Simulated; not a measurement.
# Li2P2S6SeO2Yb2, PBE: a self-consistent calculation at fixed positions

Program: an electronic-structure code (development build), plane waves with its own PAW datasets. The cell is a stack of two films. It was generated, and needn't be a real material.

## Input

Lengths are in Å, energies in eV and positions fractional. Keys for the starting density, mixing and convergence are left out.

```yaml
crystal:
  lattice:
    - [6.73102, -0.234901, -0.075139]
    - [-0.040351, 6.933709, -0.086773]
    - [-0.084756, -0.096663, 7.452218]
  atoms:
    - { symbol: Li, position: [0.607603, 0.281608, 0.156055] }
    - { symbol: Li, position: [0.326356, 0.001778, 0.48063] }
    - { symbol: P, position: [0.158417, 0.527258, 0.358622] }
    - { symbol: P, position: [0.778735, 0.76201, 0.281483] }
    - { symbol: S, position: [0.082945, 0.765899, 0.179314] }
    - { symbol: S, position: [0.857687, 0.524426, 0.464688] }
    - { symbol: S, position: [0.339714, 0.626282, 0.55811] }
    - { symbol: S, position: [0.591573, 0.662778, 0.078966] }
    - { symbol: S, position: [0.228459, 0.26533, 0.244492] }
    - { symbol: S, position: [0.707931, 0.026198, 0.395179] }
    - { symbol: Se, position: [0.452995, 0.747024, 0.843489] }
    - { symbol: O, position: [0.070514, 0.079115, 0.839122] }
    - { symbol: O, position: [0.829902, 0.406145, 0.840945] }
    - { symbol: Yb, position: [0.741491, 0.080402, 0.846686] }
    - { symbol: Yb, position: [0.163364, 0.415882, 0.840212] }
kpoints:
  mp_grid: { grid: [3, 3, 3], shift: [0.5, 0.5, 0.0] }
magnetization:
  spin_polarized: false
scf:
  occupations: { method: fermi_dirac }
  lower_state_search: "off"
hamiltonian:
  pseudopotentials: { kind: paw }
  xc: pbe
basis:
  ecutwfc: 420
```

## Result

- Free energy: -41531.2892 eV per cell, -2768.7526 eV per atom (its zero depends on the PAW datasets)
- Energy extrapolated to zero smearing: -41531.0939 eV per cell
- Valence electrons: 128
- k-points at the start of the run: 14
- Spin: not polarised

Electrons near each atom are the smooth valence density's integral over a sphere (radii in Å: Li 1.40, P 1.39, S 1.32, Se 1.40, O 0.95, Yb 1.40). The spheres may overlap, only waves up to 11 Å⁻¹ are summed, and the values aren't ionic charges.

| Atom | Electrons |
|---|---|
| Li 1 | 2.45 |
| Li 2 | 2.37 |
| P 3 | 5.29 |
| P 4 | 5.18 |
| S 5 | 5.36 |
| S 6 | 5.33 |
| S 7 | 5.62 |
| S 8 | 5.71 |
| S 9 | 5.38 |
| S 10 | 5.38 |
| Se 11 | 15.34 |
| O 12 | 5.49 |
| O 13 | 5.51 |
| Yb 14 | 22.04 |
| Yb 15 | 21.98 |

Long-wave Fourier components of the smooth valence density, as its integral over the cell times exp(-iG·r), in electrons:

| h k l | d, Å | Re | Im |
|---|---|---|---|
| 0 0 1 | 7.449 | 27.3 | 34.4 |
| 0 1 0 | 6.926 | -7.65 | -2.67 |
| 1 0 0 | 6.728 | 4.00 | 1.13 |
| 0 1 -1 | 5.140 | -9.82 | -7.37 |
| 1 0 -1 | 5.051 | -1.01 | 2.66 |
| 0 1 1 | 5.007 | 13.8 | -6.33 |
| 1 0 1 | 4.936 | 0.30 | 3.42 |
| 1 -1 0 | 4.928 | -13.7 | 49.6 |
| 1 1 0 | 4.730 | -5.68 | 8.85 |
| 1 -1 1 | 4.114 | -39.7 | 7.29 |
| 1 -1 -1 | 4.107 | 39.5 | 35.6 |
| 1 1 -1 | 4.056 | 0.73 | -5.37 |
| 1 1 1 | 3.932 | 5.21 | 5.32 |
| 0 0 2 | 3.724 | -22.1 | 53.2 |

This state isn't known to be the ground state.
